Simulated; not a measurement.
# Cl, a composed functional: a self-consistent calculation at fixed positions

Program: an electronic-structure code (development build), plane waves with its own PAW datasets. The cell is a known structure type with other elements put in, at an estimated volume. It was generated, and needn't be a real material.

## Input

Lengths are in Å, energies in eV and positions fractional. Keys for the starting density, mixing and convergence are left out.

```yaml
crystal:
  lattice:
    - [3.07462, 0.0, 0.0]
    - [1.025317, 2.898625, 0.0]
    - [1.025317, 0.724894, 2.80652]
  atoms:
    - { symbol: Cl, position: [0.0, 0.0, 0.0] }
kpoints:
  mp_grid: { grid: [4, 4, 4], shift: [0, 0, 0] }
magnetization:
  spin_polarized: false
scf:
  occupations: { method: fermi_dirac, width: 0.0276 }
hamiltonian:
  pseudopotentials: { kind: paw }
  xc:
    exchange: hjs_pbesol
    correlation: pbesol
    exx: { coeff: 0.201, omega: 0.196 }
basis:
  ecutwfc: 420
```

## Result

The hybrid ran on the mesh above. Its free energy and density were then corrected to a 6×6×6 mesh, by adding the change that a PBEsol run showed between the two meshes.

- Free energy: -1064.5724 eV per cell, -1064.5724 eV per atom (its zero depends on the PAW datasets)
- Valence electrons: 7
- k-points at the start of the run: 13
- Spin: not polarised

Electrons near each atom are the smooth valence density's integral over a sphere (radii in Å: Cl 1.28). The spheres may overlap, only waves up to 11 Å⁻¹ are summed, and the values aren't ionic charges.

| Atom | Electrons |
|---|---|
| Cl 1 | 5.81 |

Long-wave Fourier components of the smooth valence density, as its integral over the cell times exp(-iG·r), in electrons:

| h k l | d, Å | Re | Im |
|---|---|---|---|
| 0 0 1 | 2.807 | 3.01 | 0.00 |
| 0 1 0 | 2.807 | 3.01 | 0.00 |
| 1 0 0 | 2.807 | 3.01 | 0.00 |
| 1 1 1 | 2.292 | 2.13 | 0.00 |
| 1 0 1 | 2.292 | 2.03 | 0.00 |
| 0 1 1 | 2.292 | 2.03 | 0.00 |
| 1 1 0 | 2.292 | 2.03 | 0.00 |
| 0 1 -1 | 1.775 | 0.75 | 0.00 |
| 1 0 -1 | 1.775 | 0.75 | 0.00 |
| 1 -1 0 | 1.775 | 0.75 | 0.00 |
| 2 1 1 | 1.500 | 0.36 | 0.00 |
| 1 1 2 | 1.500 | 0.36 | 0.00 |
| 1 2 1 | 1.500 | 0.36 | 0.00 |
| 1 1 -1 | 1.500 | 0.18 | 0.00 |

This state isn't known to be the ground state.
